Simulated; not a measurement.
# Ga7Hf4, RPBE: a self-consistent calculation at fixed positions

Program: an electronic-structure code (development build), plane waves with its own PAW datasets. The cell is a crystal's, with a point defect. It was generated, and needn't be a real material.

## Input

Lengths are in Å, energies in eV and positions fractional. Keys for the starting density, mixing and convergence are left out.

```yaml
crystal:
  lattice:
    - [-0.021829, 4.019228, 0.019682]
    - [3.971865, -0.021829, -0.037936]
    - [2.094311, 1.936808, -12.787497]
  atoms:
    - { symbol: Ga, position: [0.247368, 0.264334, 0.482231] }
    - { symbol: Ga, position: [0.481068, 0.011426, 0.000558] }
    - { symbol: Ga, position: [0.750941, 0.721825, 0.503774] }
    - { symbol: Ga, position: [0.413287, 0.466829, 0.174001] }
    - { symbol: Ga, position: [0.150607, 0.660412, 0.679297] }
    - { symbol: Ga, position: [0.343252, 0.858183, 0.318242] }
    - { symbol: Ga, position: [0.568897, 0.588149, 0.825037] }
    - { symbol: Hf, position: [0.034596, 0.063788, 0.860472] }
    - { symbol: Hf, position: [0.83679, 0.307836, 0.337629] }
    - { symbol: Hf, position: [0.721782, 0.191285, 0.651445] }
    - { symbol: Hf, position: [0.911977, 0.941408, 0.151759] }
kpoints:
  mp_grid: { grid: [5, 5, 2], shift: [0.5, 0.5, 0.5] }
magnetization:
  spin_polarized: false
scf:
  occupations: { method: fermi_dirac }
  lower_state_search: "off"
hamiltonian:
  pseudopotentials: { kind: paw }
  xc: rpbe
basis:
  ecutwfc: 420
```

## Result

- Free energy: -89458.3277 eV per cell, -8132.5752 eV per atom (its zero depends on the PAW datasets)
- Energy extrapolated to zero smearing: -89458.2644 eV per cell
- Valence electrons: 195
- k-points at the start of the run: 25
- Spin: not polarised

Electrons near each atom are the smooth valence density's integral over a sphere (radii in Å: Ga 1.40, Hf 1.40). The spheres may overlap, only waves up to 11 Å⁻¹ are summed, and the values aren't ionic charges.

| Atom | Electrons |
|---|---|
| Ga 1 | 12.14 |
| Ga 2 | 12.13 |
| Ga 3 | 12.16 |
| Ga 4 | 12.26 |
| Ga 5 | 12.20 |
| Ga 6 | 12.27 |
| Ga 7 | 12.18 |
| Hf 8 | 23.92 |
| Hf 9 | 24.08 |
| Hf 10 | 24.06 |
| Hf 11 | 23.96 |

Long-wave Fourier components of the smooth valence density, as its integral over the cell times exp(-iG·r), in electrons:

| h k l | d, Å | Re | Im |
|---|---|---|---|
| 0 0 1 | 12.776 | -8.79 | -3.34 |
| 0 0 2 | 6.388 | -24.1 | 1.32 |
| 0 0 3 | 4.259 | -7.81 | 6.11 |
| 1 0 0 | 3.976 | 16.0 | 24.4 |
| 1 0 1 | 3.964 | 0.29 | -12.4 |
| 0 1 1 | 3.935 | 28.9 | 15.0 |
| 0 1 0 | 3.913 | 27.1 | -19.1 |
| 1 0 -1 | 3.648 | -0.24 | -10.9 |
| 0 1 2 | 3.625 | 19.3 | -2.17 |
| 1 0 2 | 3.621 | 0.15 | 0.04 |
| 0 1 -1 | 3.574 | 22.8 | 11.9 |
| 0 0 4 | 3.194 | -37.9 | 4.21 |
| 1 0 -2 | 3.174 | -22.0 | -11.3 |
| 0 1 3 | 3.165 | 4.61 | -13.6 |

This state isn't known to be the ground state.
